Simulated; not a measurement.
# Sn6O9, a composed functional: a self-consistent calculation at fixed positions

Program: an electronic-structure code (development build), plane waves with its own PAW datasets. The cell is a known structure type with other elements put in, at an estimated volume. It was generated, and needn't be a real material.

## Input

Lengths are in Å, energies in eV and positions fractional. Keys for the starting density, mixing and convergence are left out.

```yaml
crystal:
  lattice:
    - [0.0, 3.444419, 0.0]
    - [6.833314, -1.722209, 0.0]
    - [1.489078, 0.0, -8.359641]
  atoms:
    - { symbol: Sn, position: [0.6349, 0.2698, 0.5114] }
    - { symbol: Sn, position: [0.3651, 0.7302, 0.4886] }
    - { symbol: Sn, position: [0.6901, 0.3802, 0.8616] }
    - { symbol: Sn, position: [0.3099, 0.6198, 0.1384] }
    - { symbol: Sn, position: [0.9666, 0.9332, 0.8129] }
    - { symbol: Sn, position: [0.0334, 0.0668, 0.1871] }
    - { symbol: O, position: [0.128, 0.256, 0.724] }
    - { symbol: O, position: [0.872, 0.744, 0.276] }
    - { symbol: O, position: [0.827, 0.654, 0.976] }
    - { symbol: O, position: [0.173, 0.346, 0.024] }
    - { symbol: O, position: [0.793, 0.586, 0.627] }
    - { symbol: O, position: [0.207, 0.414, 0.373] }
    - { symbol: O, position: [0.478, 0.956, 0.665] }
    - { symbol: O, position: [0.522, 0.044, 0.335] }
    - { symbol: O, position: [0.5, 0.0, 0.0] }
kpoints:
  mp_grid: { grid: [5, 3, 2], shift: [0.5, 0.5, 0.0] }
magnetization:
  spin_polarized: false
scf:
  occupations: { method: fermi_dirac }
  lower_state_search: "off"
hamiltonian:
  pseudopotentials: { kind: paw }
  xc: { exchange: r2scan, correlation: pbesol }
basis:
  ecutwfc: 500
```

## Result

- Free energy: -41409.8068 eV per cell, -2760.6538 eV per atom (its zero depends on the PAW datasets)
- Energy extrapolated to zero smearing: -41409.6899 eV per cell
- Valence electrons: 138
- k-points at the start of the run: 16
- Spin: not polarised

Electrons near each atom are the smooth valence density's integral over a sphere (radii in Å: Sn 1.40, O 0.95). The spheres may overlap, only waves up to 11 Å⁻¹ are summed, and the values aren't ionic charges.

| Atom | Electrons |
|---|---|
| Sn 1 | 12.16 |
| Sn 2 | 12.16 |
| Sn 3 | 12.19 |
| Sn 4 | 12.19 |
| Sn 5 | 12.24 |
| Sn 6 | 12.24 |
| O 7 | 5.68 |
| O 8 | 5.68 |
| O 9 | 5.76 |
| O 10 | 5.76 |
| O 11 | 5.69 |
| O 12 | 5.69 |
| O 13 | 5.75 |
| O 14 | 5.75 |
| O 15 | 5.62 |

Long-wave Fourier components of the smooth valence density, as the integral over the cell of the density times exp(-iG·r), in electrons:

| h k l | d, Å | Re | Im |
|---|---|---|---|
| 0 0 1 | 8.360 | 2.13 | 0.00 |
| 0 1 0 | 6.727 | 1.39 | 0.00 |
| 0 1 1 | 5.757 | 8.87 | 0.00 |
| 0 1 -1 | 4.843 | -6.83 | 0.00 |
| 0 0 2 | 4.180 | 2.47 | 0.00 |
| 0 1 2 | 3.867 | -10.4 | 0.00 |
| 0 2 0 | 3.364 | 0.12 | 0.00 |
| 1 0 0 | 3.337 | -1.66 | 0.00 |
| 1 -1 0 | 3.337 | -1.66 | 0.00 |
| 0 2 1 | 3.329 | -5.40 | 0.00 |
| 0 1 -2 | 3.300 | -21.4 | 0.00 |
| 1 0 1 | 3.147 | -1.04 | 0.00 |
| 1 -1 -1 | 3.147 | -1.04 | 0.00 |
| 1 0 -1 | 3.054 | 30.4 | 0.00 |

This state isn't known to be the ground state.
